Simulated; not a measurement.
# PrSi2Au2, LDA with spin-orbit coupling: a self-consistent calculation at fixed positions

Program: an electronic-structure code (development build), plane waves with its own PAW datasets. The cell is strained, with displaced atoms. It was generated, and needn't be a real material.

## Input

Lengths are in Å, energies in eV and positions fractional. Keys for the starting density, mixing and convergence are left out.

```yaml
crystal:
  lattice:
    - [-0.030325, 4.285409, 0.004274]
    - [4.207848, -0.030325, 0.075392]
    - [1.999493, 2.122482, -5.213989]
  atoms:
    - { symbol: Pr, position: [0.032505, 0.011585, 0.977224], spin: 2, spin_axis: [0.3347, 0.35529, -0.87278] }
    - { symbol: Si, position: [0.358331, 0.379921, 0.268529] }
    - { symbol: Si, position: [0.605395, 0.618138, 0.756702] }
    - { symbol: Au, position: [0.716684, 0.253058, 0.515085] }
    - { symbol: Au, position: [0.276099, 0.738906, 0.517122] }
kpoints:
  mp_grid: { grid: [5, 5, 4], shift: [0.5, 0.5, 0.5] }
magnetization:
  noncollinear: true
  spin_orbit: true
scf:
  occupations: { method: fermi_dirac }
hamiltonian:
  pseudopotentials: { kind: paw_fr }
  xc: lda
basis:
  ecutwfc: 420
```

## Result

- Free energy: -33780.1626 eV per cell, -6756.0325 eV per atom (its zero depends on the PAW datasets)
- Energy extrapolated to zero smearing: -33779.9919 eV per cell
- Valence electrons: 59
- k-points at the start of the run: 100
- Spin: spinor wavefunctions
- Total spin moment of the cell: about (1.9, 0.8, -0.3) μB

Electrons near each atom are the smooth valence density's integral over a sphere (radii in Å: Pr 1.40, Si 1.40, Au 1.40). The spheres may overlap, only waves up to 11 Å⁻¹ are summed, and the values aren't ionic charges. The spin moments are the program's own, under a smooth weight round each atom that overlaps its neighbours', so an atom can show some of a neighbour's spin and they needn't add up to the total.

| Atom | Electrons | Spin moment (x, y, z), μB |
|---|---|---|
| Pr 1 | 10.43 | 1.69, 0.75, -0.25 |
| Si 2 | 3.57 | 0.00, 0.00, 0.00 |
| Si 3 | 3.74 | 0.00, 0.00, 0.00 |
| Au 4 | 18.20 | 0.00, 0.00, 0.00 |
| Au 5 | 18.22 | 0.00, 0.00, 0.00 |

Long-wave Fourier components of the smooth valence density, as its integral over the cell times exp(-iG·r), in electrons:

| h k l | d, Å | Re | Im |
|---|---|---|---|
| 0 0 1 | 5.251 | -22.6 | 4.64 |
| 1 0 0 | 3.971 | -0.44 | -2.04 |
| 1 0 1 | 3.964 | 10.6 | -1.01 |
| 0 1 0 | 3.952 | 3.62 | -0.62 |
| 0 1 1 | 3.858 | 6.17 | 0.64 |
| 1 -1 0 | 3.023 | -15.2 | -0.43 |
| 1 1 1 | 2.980 | -15.4 | 0.59 |
| 0 1 -1 | 2.738 | 6.95 | -0.82 |
| 1 0 -1 | 2.714 | 9.34 | -0.97 |
| 1 0 2 | 2.708 | 1.78 | 1.11 |
| 1 -1 1 | 2.647 | 24.5 | -2.03 |
| 0 1 2 | 2.646 | 4.86 | 0.94 |
| 0 0 2 | 2.626 | 22.9 | -2.59 |
| 1 1 0 | 2.622 | 24.6 | -0.26 |

This state isn't known to be the ground state. An open f shell has many self-consistent states, and a run often ends in a higher one.
